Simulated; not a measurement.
# O4K2Ni2, PBE: a self-consistent calculation at fixed positions

Program: an electronic-structure code (development build), plane waves with its own PAW datasets. The cell is a known structure type with other elements put in, then strained and with its atoms displaced. It was generated, and needn't be a real material.

## Input

Lengths are in Å, energies in eV and positions fractional. Keys for the starting density, mixing and convergence are left out.

```yaml
crystal:
  lattice:
    - [3.920494, -0.016929, 0.027357]
    - [-0.016929, 3.833947, 0.02643]
    - [0.056766, 0.054844, 7.660098]
  atoms:
    - { symbol: O, position: [0.73618, 0.254859, 0.001612] }
    - { symbol: O, position: [0.249142, 0.721528, 0.992652] }
    - { symbol: K, position: [0.21684, 0.262485, 0.651168] }
    - { symbol: K, position: [0.748045, 0.745237, 0.343161] }
    - { symbol: Ni, position: [0.245348, 0.226759, 0.073741] }
    - { symbol: Ni, position: [0.777764, 0.781704, 0.927559] }
    - { symbol: O, position: [0.224586, 0.249453, 0.331821] }
    - { symbol: O, position: [0.752033, 0.740345, 0.693303] }
kpoints:
  mp_grid: { grid: [5, 5, 3], shift: [0.5, 0.5, 0.0] }
magnetization:
  spin_polarized: true
scf:
  occupations: { method: fermi_dirac }
hamiltonian:
  pseudopotentials: { kind: paw }
  xc: pbe
basis:
  ecutwfc: 420
```

## Result

- Free energy: -17021.7687 eV per cell, -2127.7211 eV per atom (its zero depends on the PAW datasets)
- Energy extrapolated to zero smearing: -17021.6649 eV per cell
- Valence electrons: 78
- k-points at the start of the run: 38
- Spin: collinear
- Total spin moment of the cell: about 0.2 μB

Electrons near each atom are the smooth valence density's integral over a sphere (radii in Å: O 0.95, K 1.40, Ni 1.38). The spheres may overlap, only waves up to 11 Å⁻¹ are summed, and the values aren't ionic charges. The spin moments are the program's own, from other spheres that don't overlap.

| Atom | Electrons | Spin moment, μB |
|---|---|---|
| O 1 | 5.62 | 0.04 |
| O 2 | 5.61 | 0.01 |
| K 3 | 7.92 | -0.01 |
| K 4 | 7.88 | 0.01 |
| Ni 5 | 17.78 | -1.25 |
| Ni 6 | 18.15 | 1.30 |
| O 7 | 5.50 | -0.48 |
| O 8 | 5.55 | 0.49 |

Long-wave Fourier components of the smooth valence density, as its integral over the cell times exp(-iG·r), in electrons:

| h k l | d, Å | Re | Im |
|---|---|---|---|
| 0 0 1 | 7.659 | 28.0 | 0.29 |
| 1 0 0 | 3.920 | 4.70 | -0.08 |
| 0 1 0 | 3.833 | 3.07 | -0.25 |
| 0 0 2 | 3.829 | 17.0 | 1.12 |
| 1 0 1 | 3.510 | -10.7 | 1.93 |
| 1 0 -1 | 3.469 | 13.0 | -0.70 |
| 0 1 1 | 3.448 | -8.41 | 0.47 |
| 0 1 -1 | 3.409 | 16.0 | 0.94 |
| 1 0 2 | 2.759 | -21.6 | -0.29 |
| 1 -1 0 | 2.753 | 34.8 | 0.63 |
| 1 1 0 | 2.729 | -33.7 | 1.79 |
| 0 1 2 | 2.729 | -20.6 | -0.47 |
| 1 0 -2 | 2.720 | 22.5 | -2.37 |
| 0 1 -2 | 2.690 | 24.8 | -2.12 |

This state isn't known to be the ground state.
